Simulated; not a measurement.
# KO3TaC, PBEsol: a self-consistent calculation at fixed positions

Program: an electronic-structure code (development build), plane waves with its own PAW datasets. The cell is a crystal's, with a point defect. It was generated, and needn't be a real material.

## Input

Lengths are in Å, energies in eV and positions fractional. Keys for the starting density, mixing and convergence are left out.

```yaml
crystal:
  lattice:
    - [4.003098, -0.078369, 0.0399]
    - [-0.078369, 4.012787, -0.018962]
    - [0.0399, -0.018962, 4.062535]
  atoms:
    - { symbol: K, position: [0.504845, 0.498526, 0.497908] }
    - { symbol: O, position: [0.498604, 0.999398, 0.990411] }
    - { symbol: O, position: [0.00696, 0.503391, 0.997112] }
    - { symbol: O, position: [0.00873, 0.001798, 0.498367] }
    - { symbol: Ta, position: [0.002826, 0.003546, 0.001645] }
    - { symbol: C, position: [0.740443, 0.994695, 0.445307] }
kpoints:
  mp_grid: { grid: [5, 5, 5], shift: [0.5, 0.5, 0.0] }
magnetization:
  spin_polarized: false
scf:
  occupations: { method: gaussian, width: 0.0204 }
  lower_state_search: "off"
hamiltonian:
  pseudopotentials: { kind: paw }
  xc: pbesol
basis:
  ecutwfc: 420
```

## Result

- Free energy: -13247.9385 eV per cell, -2207.9898 eV per atom (its zero depends on the PAW datasets)
- Energy extrapolated to zero smearing: -13247.9381 eV per cell
- Valence electrons: 44
- k-points at the start of the run: 63
- Spin: not polarised

Electrons near each atom are the smooth valence density's integral over a sphere (radii in Å: K 1.40, O 0.95, Ta 1.40, C 1.06). The spheres may overlap, only waves up to 11 Å⁻¹ are summed, and the values aren't ionic charges.

| Atom | Electrons |
|---|---|
| K 1 | 8.17 |
| O 2 | 5.74 |
| O 3 | 5.74 |
| O 4 | 6.37 |
| Ta 5 | 12.18 |
| C 6 | 5.48 |

Long-wave Fourier components of the smooth valence density, as its integral over the cell times exp(-iG·r), in electrons:

| h k l | d, Å | Re | Im |
|---|---|---|---|
| 0 0 1 | 4.062 | 4.94 | -0.84 |
| 0 1 0 | 4.010 | 10.2 | -0.08 |
| 1 0 0 | 4.000 | 6.75 | 2.37 |
| 1 -1 0 | 2.889 | 6.43 | 1.94 |
| 1 0 1 | 2.878 | 7.98 | -2.48 |
| 0 1 -1 | 2.866 | 4.64 | 0.64 |
| 0 1 1 | 2.841 | 4.63 | -0.64 |
| 1 0 -1 | 2.823 | 6.16 | -2.04 |
| 1 1 0 | 2.779 | 5.94 | 1.72 |
| 1 -1 1 | 2.377 | -9.38 | -1.63 |
| 1 -1 -1 | 2.332 | -10.4 | -0.75 |
| 1 1 1 | 2.301 | -9.00 | -1.56 |
| 1 1 -1 | 2.285 | -10.1 | -0.82 |
| 0 0 2 | 2.031 | 16.8 | 1.31 |

This state isn't known to be the ground state.
